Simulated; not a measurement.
# FeB, a composed functional: a self-consistent calculation at fixed positions

Program: an electronic-structure code (development build), plane waves with its own PAW datasets. The cell is a known structure type with other elements put in, at an estimated volume. It was generated, and needn't be a real material.

## Input

Lengths are in Å, energies in eV and positions fractional. Keys for the starting density, mixing and convergence are left out.

```yaml
crystal:
  lattice:
    - [2.547437, 0.0, 0.0]
    - [0.0, 2.547437, 0.0]
    - [0.0, 0.0, 2.547437]
  atoms:
    - { symbol: Fe, position: [0.5, 0.5, 0.5], spin: 4.0 }
    - { symbol: B, position: [0.0, 0.0, 0.0], spin: 0.0 }
kpoints:
  mp_grid: { grid: [7, 7, 7], shift: [0, 0, 0] }
magnetization:
  spin_polarized: true
scf:
  occupations: { method: fermi_dirac }
hamiltonian:
  pseudopotentials: { kind: paw }
  xc: { preset: r2scan0, exx: 0.384 }
basis:
  ecutwfc: 500
```

## Result

- Free energy: -4637.5817 eV per cell, -2318.7909 eV per atom (its zero depends on the PAW datasets)
- Energy extrapolated to zero smearing: -4637.5811 eV per cell
- Valence electrons: 19
- k-points at the start of the run: 20
- Spin: collinear
- Total spin moment of the cell: about 2.7 μB

Electrons near each atom are the smooth valence density's integral over a sphere (radii in Å: Fe 1.40, B 1.15). The spheres may overlap, only waves up to 11 Å⁻¹ are summed, and the values aren't ionic charges. The spin moments are the program's own, from other spheres that don't overlap.

| Atom | Electrons | Spin moment, μB |
|---|---|---|
| Fe 1 | 16.55 | 2.83 |
| B 2 | 2.95 | -0.12 |

Long-wave Fourier components of the smooth valence density, as its integral over the cell times exp(-iG·r), in electrons:

| h k l | d, Å | Re | Im |
|---|---|---|---|
| 0 0 1 | 2.547 | -9.36 | 0.00 |
| 0 1 0 | 2.547 | -9.34 | 0.00 |
| 1 0 0 | 2.547 | -9.34 | 0.00 |
| 0 1 1 | 1.801 | 7.74 | 0.00 |
| 0 1 -1 | 1.801 | 7.73 | 0.00 |
| 1 0 1 | 1.801 | 7.74 | 0.00 |
| 1 0 -1 | 1.801 | 7.73 | 0.00 |
| 1 1 0 | 1.801 | 7.74 | 0.00 |
| 1 -1 0 | 1.801 | 7.74 | 0.00 |
| 1 1 1 | 1.471 | -5.80 | 0.00 |
| 1 1 -1 | 1.471 | -5.79 | 0.00 |
| 1 -1 1 | 1.471 | -5.80 | 0.00 |
| 1 -1 -1 | 1.471 | -5.79 | 0.00 |
| 0 0 2 | 1.274 | 4.63 | 0.00 |

This state isn't known to be the ground state.
